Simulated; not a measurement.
# Eu2As2O8, PBE: a self-consistent calculation at fixed positions

Program: an electronic-structure code (development build), plane waves with its own PAW datasets. The cell matches entry 8103016 of the Crystallography Open Database, at 1.003 times its volume per atom.

## Input

Lengths are in Å, energies in eV and positions fractional. Keys for the starting density, mixing and convergence are left out.

```yaml
crystal:
  lattice:
    - [-3.584024, 3.584024, 3.190325]
    - [3.584024, -3.584024, 3.190325]
    - [3.584024, 3.584024, -3.190325]
  atoms:
    - { symbol: Eu, position: [0.875, 0.125, 0.75] }
    - { symbol: Eu, position: [0.125, 0.875, 0.25] }
    - { symbol: As, position: [0.625, 0.375, 0.25] }
    - { symbol: As, position: [0.375, 0.625, 0.75] }
    - { symbol: O, position: [0.27532, 0.20504, 0.07028] }
    - { symbol: O, position: [0.20504, 0.63476, 0.92972] }
    - { symbol: O, position: [0.63476, 0.20504, 0.42972] }
    - { symbol: O, position: [0.20504, 0.27532, 0.57028] }
    - { symbol: O, position: [0.72468, 0.79496, 0.92972] }
    - { symbol: O, position: [0.79496, 0.72468, 0.42972] }
    - { symbol: O, position: [0.36524, 0.79496, 0.57028] }
    - { symbol: O, position: [0.79496, 0.36524, 0.07028] }
kpoints:
  mp_grid: { grid: [4, 4, 4], shift: [0.5, 0.5, 0.5] }
magnetization:
  spin_polarized: false
scf:
  occupations: { method: fermi_dirac }
  lower_state_search: "off"
hamiltonian:
  pseudopotentials: { kind: paw }
  xc: pbe
basis:
  ecutwfc: 420
```

## Result

- Free energy: -31778.0071 eV per cell, -2648.1673 eV per atom (its zero depends on the PAW datasets)
- Energy extrapolated to zero smearing: -31777.1706 eV per cell
- Valence electrons: 112
- k-points at the start of the run: 11
- Spin: not polarised

Electrons near each atom are the smooth valence density's integral over a sphere (radii in Å: Eu 1.40, As 1.40, O 0.95). The spheres may overlap, only waves up to 11 Å⁻¹ are summed, and the values aren't ionic charges.

| Atom | Electrons |
|---|---|
| Eu 1 | 14.69 |
| Eu 2 | 14.69 |
| As 3 | 16.91 |
| As 4 | 16.91 |
| O 5 | 5.80 |
| O 6 | 5.80 |
| O 7 | 5.80 |
| O 8 | 5.80 |
| O 9 | 5.80 |
| O 10 | 5.80 |
| O 11 | 5.80 |
| O 12 | 5.80 |

Long-wave Fourier components of the smooth valence density, as its integral over the cell times exp(-iG·r), in electrons:

| h k l | d, Å | Re | Im |
|---|---|---|---|
| 0 1 0 | 4.766 | -1.79 | 0.00 |
| 0 1 -1 | 4.766 | 1.79 | 0.00 |
| 1 0 0 | 4.766 | -1.79 | 0.00 |
| 1 0 -1 | 4.766 | -1.79 | 0.00 |
| 1 -1 1 | 3.584 | -50.7 | 0.00 |
| 1 -1 -1 | 3.584 | 50.7 | 0.00 |
| 2 -1 -1 | 2.865 | -10.7 | 0.00 |
| 0 1 1 | 2.865 | -10.7 | 0.00 |
| 0 1 -2 | 2.865 | 10.7 | 0.00 |
| 1 0 1 | 2.865 | 10.7 | 0.00 |
| 1 0 -2 | 2.865 | 10.7 | 0.00 |
| 1 -2 0 | 2.865 | 10.7 | 0.00 |
| 1 -2 1 | 2.865 | 10.7 | 0.00 |
| 2 -1 0 | 2.865 | 10.7 | 0.00 |

This state isn't known to be the ground state.
